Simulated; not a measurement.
# Bi2Al2O6, PBE: a self-consistent calculation at fixed positions

Program: an electronic-structure code (development build), plane waves with its own PAW datasets. The cell is a known structure type with other elements put in, at an estimated volume. It was generated, and needn't be a real material.

## Input

Lengths are in Å, energies in eV and positions fractional. Keys for the starting density, mixing and convergence are left out.

```yaml
crystal:
  lattice:
    - [1.878717, 3.254029, 0.0]
    - [-1.878717, 3.254029, 0.0]
    - [0.0, 0.0, 10.741359]
  atoms:
    - { symbol: Bi, position: [0.0, 0.0, 0.0] }
    - { symbol: Bi, position: [0.0, 0.0, 0.5] }
    - { symbol: Al, position: [0.3333, 0.3334, 0.25] }
    - { symbol: Al, position: [0.6666, 0.6667, 0.75] }
    - { symbol: O, position: [0.0, 0.0, 0.25] }
    - { symbol: O, position: [0.0, 0.0, 0.75] }
    - { symbol: O, position: [0.3333, 0.3334, 0.077] }
    - { symbol: O, position: [0.6666, 0.6667, 0.577] }
    - { symbol: O, position: [0.3333, 0.3334, 0.423] }
    - { symbol: O, position: [0.6667, 0.6667, 0.923] }
kpoints:
  mp_grid: { grid: [6, 6, 2], shift: [0.0, 0.0, 0.5] }
magnetization:
  spin_polarized: false
scf:
  occupations: { method: fermi_dirac, width: 0.0514 }
  lower_state_search: "off"
hamiltonian:
  pseudopotentials: { kind: paw }
  xc: pbe
total_charge: -1
basis:
  ecutwfc: 420
```

## Result

- Free energy: -29263.7300 eV per cell, -2926.3730 eV per atom (its zero depends on the PAW datasets)
- Energy extrapolated to zero smearing: -29263.7228 eV per cell
- Valence electrons: 73
- k-points at the start of the run: 36
- Spin: not polarised

Electrons near each atom are the smooth valence density's integral over a sphere (radii in Å: Bi 1.40, Al 1.40, O 0.95). The spheres may overlap, only waves up to 11 Å⁻¹ are summed, and the values aren't ionic charges.

| Atom | Electrons |
|---|---|
| Bi 1 | 12.84 |
| Bi 2 | 12.84 |
| Al 3 | 2.82 |
| Al 4 | 2.82 |
| O 5 | 5.63 |
| O 6 | 5.63 |
| O 7 | 5.79 |
| O 8 | 5.79 |
| O 9 | 5.79 |
| O 10 | 5.79 |

Long-wave Fourier components of the smooth valence density, as its integral over the cell times exp(-iG·r), in electrons:

| h k l | d, Å | Re | Im |
|---|---|---|---|
| 0 0 2 | 5.371 | 21.8 | 0.00 |
| 0 1 0 | 3.254 | 16.5 | 0.00 |
| 1 0 0 | 3.254 | 16.5 | 0.00 |
| 1 1 0 | 3.254 | 16.5 | 0.00 |
| 0 1 1 | 3.114 | -8.42 | 0.00 |
| 0 1 -1 | 3.114 | 8.42 | 0.00 |
| 1 0 1 | 3.114 | -8.42 | 0.00 |
| 1 0 -1 | 3.114 | 8.42 | 0.00 |
| 1 1 1 | 3.114 | 8.42 | 0.00 |
| 1 1 -1 | 3.114 | -8.42 | 0.00 |
| 0 1 2 | 2.783 | 1.35 | 0.00 |
| 0 1 -2 | 2.783 | 1.35 | 0.00 |
| 1 0 2 | 2.783 | 1.35 | 0.00 |
| 1 0 -2 | 2.783 | 1.35 | 0.00 |

This state isn't known to be the ground state.
